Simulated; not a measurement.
# Rb4O4Au4, r2SCAN: a self-consistent calculation at fixed positions

Program: an electronic-structure code (development build), plane waves with its own PAW datasets. The cell is a known structure type with other elements put in, at an estimated volume. It was generated, and needn't be a real material.

## Input

Lengths are in Å, energies in eV and positions fractional. Keys for the starting density, mixing and convergence are left out.

```yaml
crystal:
  lattice:
    - [0.0, 0.0, 5.999782]
    - [4.939853, -4.939853, 2.999891]
    - [4.939853, 4.939853, -2.999891]
  atoms:
    - { symbol: Rb, position: [0.75, 0.184, 0.184] }
    - { symbol: Rb, position: [0.066, 0.184, 0.816] }
    - { symbol: Rb, position: [0.75, 0.816, 0.816] }
    - { symbol: Rb, position: [0.434, 0.816, 0.184] }
    - { symbol: O, position: [0.25, 0.186, 0.186] }
    - { symbol: O, position: [0.564, 0.186, 0.814] }
    - { symbol: O, position: [0.25, 0.814, 0.814] }
    - { symbol: O, position: [0.936, 0.814, 0.186] }
    - { symbol: Au, position: [0.397, 0.206, 0.5] }
    - { symbol: Au, position: [0.397, 0.5, 0.794] }
    - { symbol: Au, position: [0.103, 0.794, 0.5] }
    - { symbol: Au, position: [0.103, 0.5, 0.206] }
kpoints:
  mp_grid: { grid: [4, 3, 3], shift: [0.5, 0.5, 0.5] }
magnetization:
  spin_polarized: false
scf:
  occupations: { method: cold, width: 0.1609 }
  lower_state_search: "off"
hamiltonian:
  pseudopotentials: { kind: paw }
  xc: r2scan
basis:
  ecutwfc: 500
```

## Result

- Free energy: -68039.2811 eV per cell, -5669.9401 eV per atom (its zero depends on the PAW datasets)
- Energy extrapolated to zero smearing: -68039.2811 eV per cell
- Valence electrons: 136
- k-points at the start of the run: 12
- Spin: not polarised

Electrons near each atom are the smooth valence density's integral over a sphere (radii in Å: Rb 1.40, O 0.95, Au 1.40). The spheres may overlap, only waves up to 11 Å⁻¹ are summed, and the values aren't ionic charges.

| Atom | Electrons |
|---|---|
| Rb 1 | 7.51 |
| Rb 2 | 7.51 |
| Rb 3 | 7.51 |
| Rb 4 | 7.51 |
| O 5 | 5.55 |
| O 6 | 5.55 |
| O 7 | 5.55 |
| O 8 | 5.55 |
| Au 9 | 17.77 |
| Au 10 | 17.77 |
| Au 11 | 17.77 |
| Au 12 | 17.77 |

Long-wave Fourier components of the smooth valence density, as the integral over the cell of the density times exp(-iG·r), in electrons:

| h k l | d, Å | Re | Im |
|---|---|---|---|
| 0 0 1 | 6.986 | -3.73 | 0.00 |
| 0 1 0 | 6.986 | -3.73 | 0.00 |
| 1 0 0 | 5.128 | 0.00 | -37.4 |
| 1 0 -1 | 5.128 | 0.00 | 37.4 |
| 1 1 0 | 5.128 | 0.00 | 37.4 |
| 1 1 -1 | 5.128 | 0.00 | -37.4 |
| 0 1 1 | 4.940 | -9.64 | 0.00 |
| 0 1 -1 | 4.940 | -9.64 | 0.00 |
| 1 0 1 | 3.558 | 0.00 | -8.46 |
| 1 1 1 | 3.558 | 0.00 | 8.46 |
| 1 -1 0 | 3.558 | 0.00 | -8.46 |
| 1 -1 -1 | 3.558 | 0.00 | 8.46 |
| 1 0 -2 | 3.558 | 0.00 | 8.46 |
| 1 1 -2 | 3.558 | 0.00 | -8.46 |

This state isn't known to be the ground state.
